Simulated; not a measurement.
# F6CrTl, a composed functional: a self-consistent calculation at fixed positions

Program: an electronic-structure code (development build), plane waves with its own PAW datasets. The cell is a known structure type with other elements put in, then strained and with its atoms displaced. It was generated, and needn't be a real material.

## Input

Lengths are in Å, energies in eV and positions fractional. Keys for the starting density, mixing and convergence are left out.

```yaml
crystal:
  lattice:
    - [5.335038, 0.058005, 0.124386]
    - [-2.617285, 4.359195, -0.044992]
    - [0.081849, -2.907045, 5.116722]
  atoms:
    - { symbol: F, position: [0.257017, 0.879551, 0.792548] }
    - { symbol: F, position: [0.915903, 0.176154, 0.779242] }
    - { symbol: F, position: [0.652087, 0.602669, 0.805576] }
    - { symbol: F, position: [0.745381, 0.165887, 0.201809] }
    - { symbol: F, position: [0.1153, 0.879837, 0.235172] }
    - { symbol: F, position: [0.361347, 0.452234, 0.181873] }
    - { symbol: Cr, position: [0.999945, 0.982267, 0.979343] }
    - { symbol: Tl, position: [0.465245, 0.050845, 0.485922] }
kpoints:
  mp_grid: { grid: [4, 5, 4], shift: [0.0, 0.0, 0.0] }
magnetization:
  spin_polarized: false
scf:
  occupations: { method: fermi_dirac }
  lower_state_search: "off"
hamiltonian:
  pseudopotentials: { kind: paw }
  xc:
    exchange: { pbe: { weight: 1.0, kappa: 0.489, mu: 0.1419 } }
    correlation: lda
total_charge: -1
basis:
  ecutwfc: 420
```

## Result

- Free energy: -19622.7706 eV per cell, -2452.8463 eV per atom (its zero depends on the PAW datasets)
- Energy extrapolated to zero smearing: -19622.6074 eV per cell
- Valence electrons: 70
- k-points at the start of the run: 42
- Spin: not polarised

Electrons near each atom are the smooth valence density's integral over a sphere (radii in Å: F 0.96, Cr 1.40, Tl 1.40). The spheres may overlap, only waves up to 11 Å⁻¹ are summed, and the values aren't ionic charges.

| Atom | Electrons |
|---|---|
| F 1 | 6.71 |
| F 2 | 6.67 |
| F 3 | 6.78 |
| F 4 | 6.68 |
| F 5 | 6.79 |
| F 6 | 6.70 |
| Cr 7 | 14.38 |
| Tl 8 | 11.47 |

Long-wave Fourier components of the smooth valence density, as its integral over the cell times exp(-iG·r), in electrons:

| h k l | d, Å | Re | Im |
|---|---|---|---|
| 0 0 1 | 5.124 | 12.0 | 0.77 |
| 1 0 0 | 4.460 | 4.02 | -2.64 |
| 1 -1 0 | 4.288 | 4.34 | -5.64 |
| 0 1 -1 | 4.211 | 6.14 | 2.35 |
| 1 -1 1 | 3.952 | 18.6 | 7.01 |
| 1 0 -1 | 3.875 | 21.6 | -0.98 |
| 0 1 0 | 3.821 | 22.4 | -2.13 |
| 1 0 1 | 3.014 | 10.5 | 4.15 |
| 0 1 -2 | 2.881 | 15.1 | -6.06 |
| 1 -1 -1 | 2.876 | 16.2 | 1.02 |
| 2 -1 0 | 2.665 | -0.82 | 2.36 |
| 1 1 -1 | 2.588 | 0.33 | 1.94 |
| 1 -1 2 | 2.583 | 7.35 | -1.54 |
| 0 0 2 | 2.562 | -11.3 | 3.10 |

This state isn't known to be the ground state.
